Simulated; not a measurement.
# Ni8Se8Sb8Hg, r2SCAN: a self-consistent calculation at fixed positions

Program: an electronic-structure code (development build), plane waves with its own PAW datasets. The cell is a crystal's, with a point defect. It was generated, and needn't be a real material.

## Input

Lengths are in Å, energies in eV and positions fractional. Keys for the starting density, mixing and convergence are left out.

```yaml
crystal:
  lattice:
    - [6.248498, 0.079216, -6.157651]
    - [0.082753, 6.25589, 0.003537]
    - [6.15884, 0.08629, 6.067994]
  atoms:
    - { symbol: Ni, position: [0.985866, 0.960235, 0.965552] }
    - { symbol: Ni, position: [0.482572, 0.990393, 0.47916] }
    - { symbol: Ni, position: [0.03696, 0.068556, 0.524519] }
    - { symbol: Ni, position: [0.529906, 0.034403, 0.99939] }
    - { symbol: Ni, position: [0.210968, 0.557177, 0.234065] }
    - { symbol: Ni, position: [0.718592, 0.549588, 0.745025] }
    - { symbol: Ni, position: [0.254223, 0.499508, 0.772352] }
    - { symbol: Ni, position: [0.760919, 0.487321, 0.265055] }
    - { symbol: Se, position: [0.005227, 0.406461, 0.394587] }
    - { symbol: Se, position: [0.518085, 0.39929, 0.909478] }
    - { symbol: Se, position: [0.100831, 0.570189, 0.989713] }
    - { symbol: Se, position: [0.60904, 0.603971, 0.491945] }
    - { symbol: Se, position: [0.140903, 0.078248, 0.755944] }
    - { symbol: Se, position: [0.616242, 0.088716, 0.253683] }
    - { symbol: Se, position: [0.265796, 0.858896, 0.336672] }
    - { symbol: Se, position: [0.771746, 0.903324, 0.85794] }
    - { symbol: Sb, position: [0.010713, 0.635131, 0.615443] }
    - { symbol: Sb, position: [0.470348, 0.624863, 0.131161] }
    - { symbol: Sb, position: [0.37525, 0.391272, 0.488402] }
    - { symbol: Sb, position: [0.866035, 0.394587, 0.01191] }
    - { symbol: Sb, position: [0.375947, 0.870858, 0.754547] }
    - { symbol: Sb, position: [0.876995, 0.863543, 0.254998] }
    - { symbol: Sb, position: [0.259735, 0.10553, 0.119285] }
    - { symbol: Sb, position: [0.751969, 0.121777, 0.62522] }
    - { symbol: Hg, position: [0.500318, 0.1807, 0.67957] }
kpoints:
  mp_grid: { grid: [2, 3, 2], shift: [0.5, 0.0, 0.0] }
magnetization:
  spin_polarized: false
scf:
  occupations: { method: fermi_dirac, width: 0.0214 }
  lower_state_search: "off"
hamiltonian:
  pseudopotentials: { kind: paw }
  xc: r2scan
basis:
  ecutwfc: 500
```

## Result

- Free energy: -156401.2544 eV per cell, -6256.0502 eV per atom (its zero depends on the PAW datasets)
- Energy extrapolated to zero smearing: -156401.2423 eV per cell
- Valence electrons: 412
- k-points at the start of the run: 6
- Spin: not polarised

Electrons near each atom are the smooth valence density's integral over a sphere (radii in Å: Ni 1.38, Se 1.40, Sb 1.40, Hg 1.40). The spheres may overlap, only waves up to 11 Å⁻¹ are summed, and the values aren't ionic charges.

| Atom | Electrons |
|---|---|
| Ni 1 | 17.83 |
| Ni 2 | 18.27 |
| Ni 3 | 17.69 |
| Ni 4 | 17.75 |
| Ni 5 | 18.03 |
| Ni 6 | 17.60 |
| Ni 7 | 17.63 |
| Ni 8 | 17.69 |
| Se 9 | 15.31 |
| Se 10 | 15.44 |
| Se 11 | 15.35 |
| Se 12 | 15.23 |
| Se 13 | 15.36 |
| Se 14 | 15.14 |
| Se 15 | 15.41 |
| Se 16 | 15.42 |
| Sb 17 | 13.12 |
| Sb 18 | 13.14 |
| Sb 19 | 13.38 |
| Sb 20 | 13.21 |
| Sb 21 | 13.50 |
| Sb 22 | 13.01 |
| Sb 23 | 13.11 |
| Sb 24 | 13.48 |
| Hg 25 | 19.79 |

Long-wave Fourier components of the smooth valence density, as its integral over the cell times exp(-iG·r), in electrons:

| h k l | d, Å | Re | Im |
|---|---|---|---|
| 1 0 0 | 8.771 | -18.8 | -3.73 |
| 0 0 1 | 8.644 | -4.05 | 16.3 |
| 0 1 0 | 6.254 | 3.68 | -3.47 |
| 1 0 1 | 6.202 | 5.13 | -6.50 |
| 1 0 -1 | 6.112 | 11.3 | 11.7 |
| 1 1 0 | 5.136 | -7.01 | 17.0 |
| 0 1 1 | 5.115 | 13.3 | 23.5 |
| 1 -1 0 | 5.050 | -17.7 | -17.1 |
| 0 1 -1 | 5.021 | -18.1 | -5.88 |
| 1 1 1 | 4.463 | -7.73 | 27.2 |
| 2 0 0 | 4.385 | 19.6 | -16.5 |
| 1 -1 -1 | 4.375 | -7.92 | -28.1 |
| 1 1 -1 | 4.368 | 18.6 | 19.4 |
| 1 -1 1 | 4.346 | 11.6 | 31.6 |

This state isn't known to be the ground state.
